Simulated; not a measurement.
# Ru2In8Ca2, a composed functional: a self-consistent calculation at fixed positions

Program: an electronic-structure code (development build), plane waves with its own PAW datasets. The cell is a known structure type with other elements put in, then strained and with its atoms displaced. It was generated, and needn't be a real material.

## Input

Lengths are in Å, energies in eV and positions fractional. Keys for the starting density, mixing and convergence are left out.

```yaml
crystal:
  lattice:
    - [4.366064, 0.003397, -0.001584]
    - [2.176645, -8.208698, 0.012371]
    - [0.002625, 0.011603, -7.244456]
  atoms:
    - { symbol: Ru, position: [0.777607, 0.457229, 0.740992] }
    - { symbol: Ru, position: [0.222524, 0.553812, 0.251561] }
    - { symbol: In, position: [0.935397, 0.145605, 0.762919] }
    - { symbol: In, position: [0.067513, 0.843597, 0.25162] }
    - { symbol: In, position: [0.504099, 0.990484, 0.001026] }
    - { symbol: In, position: [0.485655, 0.019485, 0.525176] }
    - { symbol: Ca, position: [0.092782, 0.773027, 0.739998] }
    - { symbol: Ca, position: [0.884793, 0.221201, 0.261147] }
    - { symbol: In, position: [0.312447, 0.366024, 0.943157] }
    - { symbol: In, position: [0.695466, 0.62559, 0.451884] }
    - { symbol: In, position: [0.685904, 0.625253, 0.041221] }
    - { symbol: In, position: [0.359974, 0.365136, 0.544051] }
kpoints:
  mp_grid: { grid: [4, 3, 3], shift: [0.0, 0.5, 0.5] }
magnetization:
  spin_polarized: false
scf:
  occupations: { method: methfessel_paxton, width: 0.0835 }
  lower_state_search: "off"
hamiltonian:
  pseudopotentials: { kind: paw }
  xc: { exchange: r2scan, correlation: pbesol }
basis:
  ecutwfc: 500
```

## Result

- Free energy: -60414.8594 eV per cell, -5034.5716 eV per atom (its zero depends on the PAW datasets)
- Energy extrapolated to zero smearing: -60414.8588 eV per cell
- Valence electrons: 156
- k-points at the start of the run: 19
- Spin: not polarised

Electrons near each atom are the smooth valence density's integral over a sphere (radii in Å: Ru 1.40, In 1.40, Ca 1.40). The spheres may overlap, only waves up to 11 Å⁻¹ are summed, and the values aren't ionic charges.

| Atom | Electrons |
|---|---|
| Ru 1 | 15.46 |
| Ru 2 | 15.46 |
| In 3 | 11.65 |
| In 4 | 11.68 |
| In 5 | 11.51 |
| In 6 | 11.53 |
| Ca 7 | 8.45 |
| Ca 8 | 8.43 |
| In 9 | 11.64 |
| In 10 | 11.73 |
| In 11 | 11.68 |
| In 12 | 11.74 |

Long-wave Fourier components of the smooth valence density, as its integral over the cell times exp(-iG·r), in electrons:

| h k l | d, Å | Re | Im |
|---|---|---|---|
| 0 1 0 | 8.210 | -20.6 | -0.14 |
| 0 0 1 | 7.244 | -1.33 | 2.52 |
| 0 1 -1 | 5.441 | -17.9 | 0.31 |
| 0 1 1 | 5.423 | 20.7 | 3.06 |
| 1 0 0 | 4.221 | -2.96 | 1.62 |
| 1 1 0 | 4.218 | -2.65 | 1.78 |
| 0 2 0 | 4.105 | 17.1 | -3.62 |
| 1 0 1 | 3.650 | -11.1 | -2.11 |
| 1 1 -1 | 3.645 | -15.3 | 0.71 |
| 1 1 1 | 3.645 | 11.1 | -4.17 |
| 1 0 -1 | 3.645 | 13.8 | 1.20 |
| 0 0 2 | 3.622 | -6.77 | -0.44 |
| 0 2 -1 | 3.576 | 10.8 | -0.69 |
| 0 2 1 | 3.567 | -9.81 | 4.34 |

This state isn't known to be the ground state.
